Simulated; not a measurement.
# Gd2Mo2C3, r2SCAN +U: a self-consistent calculation at fixed positions

Program: an electronic-structure code (development build), plane waves with its own PAW datasets. The cell is strained, with displaced atoms. It was generated, and needn't be a real material.

## Input

Lengths are in Å, energies in eV and positions fractional. Keys for the starting density, mixing and convergence are left out.

```yaml
crystal:
  lattice:
    - [0.030948, 3.326153, -0.014751]
    - [5.962337, -1.60837, 0.100644]
    - [2.192165, 0.044081, -5.317145]
  atoms:
    - { symbol: Gd, position: [0.402987, 0.788915, 0.812719] }
    - { symbol: Gd, position: [0.596105, 0.219949, 0.169912] }
    - { symbol: Mo, position: [0.172061, 0.317485, 0.670157] }
    - { symbol: Mo, position: [0.855772, 0.686853, 0.326185] }
    - { symbol: C, position: [0.247754, 0.498251, 0.268698] }
    - { symbol: C, position: [0.734314, 0.498754, 0.724961] }
    - { symbol: C, position: [0.017377, 0.012225, 0.987824] }
kpoints:
  mp_grid: { grid: [6, 3, 4], shift: [0.0, 0.0, 0.5] }
magnetization:
  spin_polarized: true
scf:
  occupations: { method: methfessel_paxton, width: 0.1836 }
hamiltonian:
  pseudopotentials: { kind: paw }
  xc: r2scan
  hubbard:
    projectors: all-electron-ortho-atomic
    sites: [{ species: Mo, l: d, u_eff: 2.37 }]
basis:
  ecutwfc: 500
```

## Result

- Free energy: -29379.2437 eV per cell, -4197.0348 eV per atom (its zero depends on the PAW datasets)
- Energy extrapolated to zero smearing: -29379.2443 eV per cell
- Valence electrons: 76
- k-points at the start of the run: 36
- Spin: collinear
- Total spin moment of the cell: about 13.9 μB

Electrons near each atom are the smooth valence density's integral over a sphere (radii in Å: Gd 1.40, Mo 1.40, C 1.06). The spheres may overlap, only waves up to 11 Å⁻¹ are summed, and the values aren't ionic charges. The spin moments are the program's own, from other spheres that don't overlap.

| Atom | Electrons | Spin moment, μB |
|---|---|---|
| Gd 1 | 15.82 | 6.97 |
| Gd 2 | 15.86 | 6.95 |
| Mo 3 | 13.07 | -0.09 |
| Mo 4 | 12.92 | -0.24 |
| C 5 | 3.92 | 0.00 |
| C 6 | 3.98 | -0.02 |
| C 7 | 3.85 | -0.05 |

Long-wave Fourier components of the smooth valence density, as its integral over the cell times exp(-iG·r), in electrons:

| h k l | d, Å | Re | Im |
|---|---|---|---|
| 0 1 0 | 5.562 | -6.27 | -0.39 |
| 0 0 1 | 5.351 | 4.60 | 0.81 |
| 0 1 1 | 4.844 | 3.72 | -0.63 |
| 0 1 -1 | 3.299 | 14.7 | -1.97 |
| 1 0 0 | 3.198 | -6.75 | -1.16 |
| 1 -1 0 | 3.174 | -4.22 | -1.26 |
| 0 2 1 | 2.949 | -19.0 | -0.11 |
| 1 0 1 | 2.895 | 8.00 | -0.75 |
| 0 1 2 | 2.854 | -18.9 | -1.11 |
| 1 -1 -1 | 2.853 | 10.5 | -1.12 |
| 0 2 0 | 2.781 | -20.6 | 0.97 |
| 0 0 2 | 2.675 | -21.0 | -1.26 |
| 1 -1 1 | 2.622 | -24.1 | -0.23 |
| 1 0 -1 | 2.617 | -22.9 | 1.91 |

This state isn't known to be the ground state.
